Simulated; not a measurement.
# Ho2Se8B2K2, PBE: a self-consistent calculation at fixed positions

Program: an electronic-structure code (development build), plane waves with its own PAW datasets. The cell is a known structure type with other elements put in, then strained and with its atoms displaced. It was generated, and needn't be a real material.

## Input

Lengths are in Å, energies in eV and positions fractional. Keys for the starting density, mixing and convergence are left out.

```yaml
crystal:
  lattice:
    - [6.753234, 0.103214, -0.120251]
    - [0.105973, 6.81834, 0.078627]
    - [-2.920205, 0.053441, 8.453887]
  atoms:
    - { symbol: Ho, position: [0.23036, 0.013838, 0.542432] }
    - { symbol: Ho, position: [0.765619, 0.509814, 0.438121] }
    - { symbol: Se, position: [0.992775, 0.241733, 0.278497] }
    - { symbol: Se, position: [0.993472, 0.754667, 0.707677] }
    - { symbol: Se, position: [0.035354, 0.2684, 0.738836] }
    - { symbol: Se, position: [0.964087, 0.794464, 0.280285] }
    - { symbol: Se, position: [0.430191, 0.495611, 0.159891] }
    - { symbol: Se, position: [0.58451, 0.007391, 0.855192] }
    - { symbol: Se, position: [0.570007, 0.060057, 0.414685] }
    - { symbol: Se, position: [0.411751, 0.601961, 0.577532] }
    - { symbol: B, position: [0.220903, 0.543575, 0.319554] }
    - { symbol: B, position: [0.775514, 0.014328, 0.669423] }
    - { symbol: K, position: [0.260758, 0.985442, 0.05102] }
    - { symbol: K, position: [0.749031, 0.519576, 0.929893] }
kpoints:
  mp_grid: { grid: [3, 3, 2], shift: [0.0, 0.0, 0.0] }
magnetization:
  spin_polarized: false
scf:
  occupations: { method: fermi_dirac }
  lower_state_search: "off"
hamiltonian:
  pseudopotentials: { kind: paw }
  xc: pbe
basis:
  ecutwfc: 420
```

## Result

- Free energy: -69783.4404 eV per cell, -4984.5315 eV per atom (its zero depends on the PAW datasets)
- Energy extrapolated to zero smearing: -69782.6903 eV per cell
- Valence electrons: 194
- k-points at the start of the run: 10
- Spin: not polarised

Electrons near each atom are the smooth valence density's integral over a sphere (radii in Å: Ho 1.40, Se 1.40, B 1.15, K 1.40). The spheres may overlap, only waves up to 11 Å⁻¹ are summed, and the values aren't ionic charges.

| Atom | Electrons |
|---|---|
| Ho 1 | 18.86 |
| Ho 2 | 18.84 |
| Se 3 | 14.90 |
| Se 4 | 14.96 |
| Se 5 | 14.87 |
| Se 6 | 14.93 |
| Se 7 | 14.92 |
| Se 8 | 14.85 |
| Se 9 | 14.94 |
| Se 10 | 14.91 |
| B 11 | 2.25 |
| B 12 | 2.32 |
| K 13 | 7.82 |
| K 14 | 7.81 |

Long-wave Fourier components of the smooth valence density, as its integral over the cell times exp(-iG·r), in electrons:

| h k l | d, Å | Re | Im |
|---|---|---|---|
| 0 0 1 | 8.399 | -43.7 | -2.93 |
| 0 1 0 | 6.814 | 5.53 | 3.42 |
| 1 0 0 | 6.341 | 10.5 | 1.10 |
| 1 0 -1 | 6.185 | -11.4 | 0.11 |
| 0 1 1 | 5.354 | -6.70 | 10.7 |
| 0 1 -1 | 5.231 | 3.61 | -19.7 |
| 1 1 0 | 4.730 | 0.35 | -20.3 |
| 1 1 -1 | 4.623 | -6.90 | 28.7 |
| 1 -1 0 | 4.559 | 2.84 | -16.1 |
| 1 -1 -1 | 4.538 | 8.04 | 26.8 |
| 1 0 1 | 4.387 | -2.28 | 3.95 |
| 1 0 -2 | 4.235 | -0.87 | -4.43 |
| 0 0 2 | 4.199 | -10.8 | 6.59 |
| 1 1 1 | 3.754 | 0.09 | 1.72 |

This state isn't known to be the ground state.
